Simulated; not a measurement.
# Sr2Au2O2, a composed functional: a self-consistent calculation at fixed positions

Program: an electronic-structure code (development build), plane waves with its own PAW datasets. The cell is a known structure type with other elements put in, at an estimated volume. It was generated, and needn't be a real material.

## Input

Lengths are in Å, energies in eV and positions fractional. Keys for the starting density, mixing and convergence are left out.

```yaml
crystal:
  lattice:
    - [4.349816, 0.0, 0.0]
    - [-2.174908, 3.767051, 0.0]
    - [0.0, 0.0, 7.564897]
  atoms:
    - { symbol: Sr, position: [0.0, 0.0, 0.0] }
    - { symbol: Sr, position: [0.0, 0.0, 0.5] }
    - { symbol: Au, position: [0.3333, 0.6667, 0.25] }
    - { symbol: Au, position: [0.6666, 0.3333, 0.75] }
    - { symbol: O, position: [0.3333, 0.6667, 0.75] }
    - { symbol: O, position: [0.6666, 0.3333, 0.25] }
kpoints:
  mp_grid: { grid: [5, 5, 3], shift: [0.0, 0.0, 0.0] }
magnetization:
  spin_polarized: false
scf:
  occupations: { method: fermi_dirac, width: 0.0225 }
  lower_state_search: "off"
hamiltonian:
  pseudopotentials: { kind: paw }
  xc: { exchange: { rpw86: 0.85, pbe: 0.15 }, correlation: pbe }
basis:
  ecutwfc: 420
```

## Result

- Free energy: -34731.4835 eV per cell, -5788.5806 eV per atom (its zero depends on the PAW datasets)
- Energy extrapolated to zero smearing: -34731.4808 eV per cell
- Valence electrons: 70
- k-points at the start of the run: 18
- Spin: not polarised

Electrons near each atom are the smooth valence density's integral over a sphere (radii in Å: Sr 1.40, Au 1.40, O 0.95). The spheres may overlap, only waves up to 11 Å⁻¹ are summed, and the values aren't ionic charges.

| Atom | Electrons |
|---|---|
| Sr 1 | 8.02 |
| Sr 2 | 8.02 |
| Au 3 | 17.81 |
| Au 4 | 17.81 |
| O 5 | 5.40 |
| O 6 | 5.40 |

Long-wave Fourier components of the smooth valence density, as its integral over the cell times exp(-iG·r), in electrons:

| h k l | d, Å | Re | Im |
|---|---|---|---|
| 0 0 2 | 3.782 | -26.3 | 0.00 |
| 1 0 0 | 3.767 | -7.30 | -0.01 |
| 1 -1 0 | 3.767 | -7.30 | -0.01 |
| 0 1 0 | 3.767 | -7.29 | 0.00 |
| 1 0 1 | 3.372 | -14.0 | 0.00 |
| 1 0 -1 | 3.372 | 14.0 | 0.00 |
| 1 -1 1 | 3.372 | 14.0 | 0.00 |
| 1 -1 -1 | 3.372 | -14.0 | 0.00 |
| 0 1 1 | 3.372 | 14.0 | 0.00 |
| 0 1 -1 | 3.372 | -14.0 | 0.00 |
| 1 0 2 | 2.669 | 22.5 | 0.00 |
| 1 0 -2 | 2.669 | 22.5 | 0.00 |
| 1 -1 2 | 2.669 | 22.5 | 0.00 |
| 1 -1 -2 | 2.669 | 22.5 | 0.00 |

This state isn't known to be the ground state.
